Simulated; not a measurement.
# Te4I4Pd4, r2SCAN: a self-consistent calculation at fixed positions

Program: an electronic-structure code (development build), plane waves with its own PAW datasets. The cell is a known structure type with other elements put in, then strained and with its atoms displaced. It was generated, and needn't be a real material.

## Input

Lengths are in Å, energies in eV and positions fractional. Keys for the starting density, mixing and convergence are left out.

```yaml
crystal:
  lattice:
    - [8.806701, 0.00118, 0.206431]
    - [0.000559, 4.186473, -0.009261]
    - [-0.429559, -0.02165, 9.643665]
  atoms:
    - { symbol: Te, position: [0.077411, 0.949807, 0.164584] }
    - { symbol: Te, position: [0.426197, 0.535922, 0.305791] }
    - { symbol: Te, position: [0.924053, 0.971244, 0.79855] }
    - { symbol: Te, position: [0.591256, 0.440964, 0.651877] }
    - { symbol: I, position: [0.248933, 0.489727, 0.904687] }
    - { symbol: I, position: [0.223957, 0.000804, 0.621357] }
    - { symbol: I, position: [0.739928, 0.504763, 0.079403] }
    - { symbol: I, position: [0.753615, 0.961903, 0.435101] }
    - { symbol: Pd, position: [0.384953, 0.087336, 0.121016] }
    - { symbol: Pd, position: [0.163122, 0.57617, 0.392314] }
    - { symbol: Pd, position: [0.663832, 0.823258, 0.883142] }
    - { symbol: Pd, position: [0.847863, 0.381497, 0.645577] }
kpoints:
  mp_grid: { grid: [2, 4, 2], shift: [0.0, 0.0, 0.5] }
magnetization:
  spin_polarized: false
scf:
  occupations: { method: cold, width: 0.0575 }
  lower_state_search: "off"
hamiltonian:
  pseudopotentials: { kind: paw }
  xc: r2scan
basis:
  ecutwfc: 500
```

## Result

- Free energy: -86031.6206 eV per cell, -7169.3017 eV per atom (its zero depends on the PAW datasets)
- Energy extrapolated to zero smearing: -86031.6193 eV per cell
- Valence electrons: 204
- k-points at the start of the run: 8
- Spin: not polarised

Electrons near each atom are the smooth valence density's integral over a sphere (radii in Å: Te 1.40, I 1.40, Pd 1.40). The spheres may overlap, only waves up to 11 Å⁻¹ are summed, and the values aren't ionic charges.

| Atom | Electrons |
|---|---|
| Te 1 | 13.87 |
| Te 2 | 14.04 |
| Te 3 | 14.18 |
| Te 4 | 14.15 |
| I 5 | 15.02 |
| I 6 | 15.02 |
| I 7 | 15.14 |
| I 8 | 15.04 |
| Pd 9 | 17.10 |
| Pd 10 | 17.14 |
| Pd 11 | 17.35 |
| Pd 12 | 17.62 |

Long-wave Fourier components of the smooth valence density, as its integral over the cell times exp(-iG·r), in electrons:

| h k l | d, Å | Re | Im |
|---|---|---|---|
| 0 0 1 | 9.651 | 0.72 | 8.13 |
| 1 0 0 | 8.807 | -0.29 | 4.09 |
| 1 0 -1 | 6.575 | 19.1 | -11.0 |
| 1 0 1 | 6.438 | -37.0 | 9.68 |
| 0 0 2 | 4.825 | -6.36 | -9.89 |
| 2 0 0 | 4.404 | -42.0 | -4.50 |
| 1 0 -2 | 4.270 | -7.94 | 4.72 |
| 1 0 2 | 4.195 | -0.31 | 6.60 |
| 0 1 0 | 4.186 | -4.60 | 8.85 |
| 2 0 -1 | 4.038 | 1.27 | 15.7 |
| 2 0 1 | 3.975 | 5.25 | -7.14 |
| 0 1 -1 | 3.847 | 0.07 | 4.15 |
| 0 1 1 | 3.834 | 13.4 | 6.99 |
| 1 1 0 | 3.781 | 14.3 | 1.81 |

This state isn't known to be the ground state.
